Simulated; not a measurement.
# YbNa15Cl16, r2SCAN: a self-consistent calculation at fixed positions

Program: an electronic-structure code (development build), plane waves with its own PAW datasets. The cell is a crystal's, with a point defect. It was generated, and needn't be a real material.

## Input

Lengths are in Å, energies in eV and positions fractional. Keys for the starting density, mixing and convergence are left out.

```yaml
crystal:
  lattice:
    - [-5.66168571, 5.66168571, 5.66168571]
    - [5.66168571, -5.66168571, 5.66168571]
    - [5.66168571, 5.66168571, -5.66168571]
  atoms:
    - { symbol: Yb, position: [0.0, 0.0, 0.0], spin: 1.0 }
    - { symbol: Na, position: [0.0, 0.25, 0.75] }
    - { symbol: Na, position: [0.0, 0.5, 0.5] }
    - { symbol: Na, position: [0.0, 0.75, 0.25] }
    - { symbol: Na, position: [0.25, 0.0, 0.75] }
    - { symbol: Na, position: [0.25, 0.25, 0.5] }
    - { symbol: Na, position: [0.25, 0.5, 0.25] }
    - { symbol: Na, position: [0.25, 0.75, 0.0] }
    - { symbol: Na, position: [0.5, 0.0, 0.5] }
    - { symbol: Na, position: [0.5, 0.25, 0.25] }
    - { symbol: Na, position: [0.5, 0.5, 0.0] }
    - { symbol: Na, position: [0.5, 0.75, 0.75] }
    - { symbol: Na, position: [0.75, 0.0, 0.25] }
    - { symbol: Na, position: [0.75, 0.25, 0.0] }
    - { symbol: Na, position: [0.75, 0.5, 0.75] }
    - { symbol: Na, position: [0.75, 0.75, 0.5] }
    - { symbol: Cl, position: [0.5, 0.5, 0.5] }
    - { symbol: Cl, position: [0.5, 0.75, 0.25] }
    - { symbol: Cl, position: [0.5, 0.0, 0.0] }
    - { symbol: Cl, position: [0.5, 0.25, 0.75] }
    - { symbol: Cl, position: [0.75, 0.5, 0.25] }
    - { symbol: Cl, position: [0.75, 0.75, 0.0] }
    - { symbol: Cl, position: [0.75, 0.0, 0.75] }
    - { symbol: Cl, position: [0.75, 0.25, 0.5] }
    - { symbol: Cl, position: [0.0, 0.5, 0.0] }
    - { symbol: Cl, position: [0.0, 0.75, 0.75] }
    - { symbol: Cl, position: [0.0, 0.0, 0.5] }
    - { symbol: Cl, position: [0.0, 0.25, 0.25] }
    - { symbol: Cl, position: [0.25, 0.5, 0.75] }
    - { symbol: Cl, position: [0.25, 0.75, 0.5] }
    - { symbol: Cl, position: [0.25, 0.0, 0.25] }
    - { symbol: Cl, position: [0.25, 0.25, 0.0] }
kpoints:
  mp_grid: { grid: [3, 3, 3], shift: [0.5, 0.5, 0.5] }
magnetization:
  spin_polarized: true
scf:
  occupations: { method: gaussian, width: 0.0552 }
hamiltonian:
  pseudopotentials: { kind: paw }
  xc: r2scan
basis:
  ecutwfc: 500
total_charge: 2
```

## Result

- Free energy: -53546.7547 eV per cell, -1673.3361 eV per atom (its zero depends on the PAW datasets)
- Energy extrapolated to zero smearing: -53546.7407 eV per cell
- Valence electrons: 269
- k-points at the start of the run: 14 (the crystal's symmetry wasn't imposed)
- Spin: collinear

Electrons near each atom are the smooth valence density's integral over a sphere (radii in Å: Yb 1.40, Na 1.40, Cl 1.28). The spheres may overlap, only waves up to 11 Å⁻¹ are summed, and the values aren't ionic charges. The spin moments are the program's own, from other spheres that don't overlap.

| Atom | Electrons | Spin moment, μB |
|---|---|---|
| Yb 1 | 21.66 | 0.67 |
| Na 2 | 8.23 | 0.00 |
| Na 3 | 8.22 | 0.00 |
| Na 4 | 8.23 | 0.00 |
| Na 5 | 8.23 | 0.00 |
| Na 6 | 8.23 | 0.00 |
| Na 7 | 8.23 | 0.00 |
| Na 8 | 8.23 | 0.00 |
| Na 9 | 8.22 | 0.00 |
| Na 10 | 8.23 | 0.00 |
| Na 11 | 8.22 | 0.00 |
| Na 12 | 8.23 | 0.00 |
| Na 13 | 8.23 | 0.00 |
| Na 14 | 8.23 | 0.00 |
| Na 15 | 8.23 | 0.00 |
| Na 16 | 8.23 | 0.00 |
| Cl 17 | 6.23 | 0.01 |
| Cl 18 | 6.23 | 0.01 |
| Cl 19 | 6.23 | 0.01 |
| Cl 20 | 6.23 | 0.01 |
| Cl 21 | 6.23 | 0.01 |
| Cl 22 | 6.23 | 0.01 |
| Cl 23 | 6.23 | 0.01 |
| Cl 24 | 6.23 | 0.01 |
| Cl 25 | 6.23 | 0.01 |
| Cl 26 | 6.23 | 0.01 |
| Cl 27 | 6.23 | 0.01 |
| Cl 28 | 6.23 | 0.01 |
| Cl 29 | 6.23 | 0.01 |
| Cl 30 | 6.23 | 0.01 |
| Cl 31 | 6.23 | 0.01 |
| Cl 32 | 6.23 | 0.01 |

Long-wave Fourier components of the smooth valence density, as its integral over the cell times exp(-iG·r), in electrons:

| h k l | d, Å | Re | Im |
|---|---|---|---|
| 0 0 1 | 8.007 | 13.6 | 0.00 |
| 0 1 0 | 8.007 | 13.6 | 0.00 |
| 0 1 -1 | 8.007 | 13.6 | 0.00 |
| 1 0 0 | 8.007 | 13.6 | 0.00 |
| 1 0 -1 | 8.007 | 13.6 | 0.00 |
| 1 -1 0 | 8.007 | 13.6 | 0.00 |
| 1 1 -1 | 5.662 | 12.5 | 0.00 |
| 1 -1 1 | 5.662 | 12.5 | 0.00 |
| 1 -1 -1 | 5.662 | 12.5 | 0.00 |
| 0 1 1 | 4.623 | 12.2 | 0.00 |
| 0 1 -2 | 4.623 | 12.2 | 0.00 |
| 1 0 1 | 4.623 | 12.2 | 0.00 |
| 1 0 -2 | 4.623 | 12.2 | 0.00 |
| 1 -2 0 | 4.623 | 12.2 | 0.00 |

This state isn't known to be the ground state.
